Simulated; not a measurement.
# LiBC4N4, a composed functional: a self-consistent calculation at fixed positions

Program: an electronic-structure code (development build), plane waves with its own PAW datasets. The cell matches entry 4308584 of the Crystallography Open Database, at 0.984 times its volume per atom.

## Input

Lengths are in Å, energies in eV and positions fractional. Keys for the starting density, mixing and convergence are left out.

```yaml
crystal:
  lattice:
    - [5.452447, 0.0, 0.0]
    - [0.0, 5.452447, 0.0]
    - [0.0, 0.0, 5.452447]
  atoms:
    - { symbol: Li, position: [0.5, 0.5, 0.5] }
    - { symbol: B, position: [0.0, 0.0, 0.0] }
    - { symbol: C, position: [0.83314, 0.16686, 0.16686] }
    - { symbol: C, position: [0.16686, 0.16686, 0.83314] }
    - { symbol: C, position: [0.16686, 0.83314, 0.16686] }
    - { symbol: C, position: [0.83314, 0.83314, 0.83314] }
    - { symbol: "N", position: [0.7129, 0.2871, 0.2871] }
    - { symbol: "N", position: [0.2871, 0.2871, 0.7129] }
    - { symbol: "N", position: [0.2871, 0.7129, 0.2871] }
    - { symbol: "N", position: [0.7129, 0.7129, 0.7129] }
kpoints:
  mp_grid: { grid: [4, 4, 4], shift: [0.5, 0.5, 0.5] }
magnetization:
  spin_polarized: false
scf:
  occupations: { method: fermi_dirac }
  lower_state_search: "off"
hamiltonian:
  pseudopotentials: { kind: paw }
  xc: { exchange: rpw86, correlation: lyp }
basis:
  ecutwfc: 420
```

## Result

- Free energy: -2941.9258 eV per cell, -294.1926 eV per atom (its zero depends on the PAW datasets)
- Energy extrapolated to zero smearing: -2941.9258 eV per cell
- Valence electrons: 42
- k-points at the start of the run: 4
- Spin: not polarised

Electrons near each atom are the smooth valence density's integral over a sphere (radii in Å: Li 1.40, B 1.15, C 1.06, N 1.02). The spheres may overlap, only waves up to 11 Å⁻¹ are summed, and the values aren't ionic charges.

| Atom | Electrons |
|---|---|
| Li 1 | 3.40 |
| B 2 | 4.01 |
| C 3 | 4.85 |
| C 4 | 4.85 |
| C 5 | 4.85 |
| C 6 | 4.85 |
| N 7 | 5.34 |
| N 8 | 5.34 |
| N 9 | 5.34 |
| N 10 | 5.34 |

Long-wave Fourier components of the smooth valence density, as its integral over the cell times exp(-iG·r), in electrons:

| h k l | d, Å | Re | Im |
|---|---|---|---|
| 0 0 1 | 5.452 | 2.20 | 0.00 |
| 0 1 0 | 5.452 | 2.20 | 0.00 |
| 1 0 0 | 5.452 | 2.20 | 0.00 |
| 0 1 1 | 3.856 | 7.57 | 0.00 |
| 0 1 -1 | 3.856 | 7.57 | 0.00 |
| 1 0 1 | 3.856 | 7.57 | 0.00 |
| 1 0 -1 | 3.856 | 7.57 | 0.00 |
| 1 1 0 | 3.856 | 7.57 | 0.00 |
| 1 -1 0 | 3.856 | 7.57 | 0.00 |
| 1 1 1 | 3.148 | 0.59 | -19.1 |
| 1 1 -1 | 3.148 | 0.59 | 19.1 |
| 1 -1 1 | 3.148 | 0.59 | 19.1 |
| 1 -1 -1 | 3.148 | 0.59 | -19.1 |
| 0 0 2 | 2.726 | -12.0 | 0.00 |

This state isn't known to be the ground state.
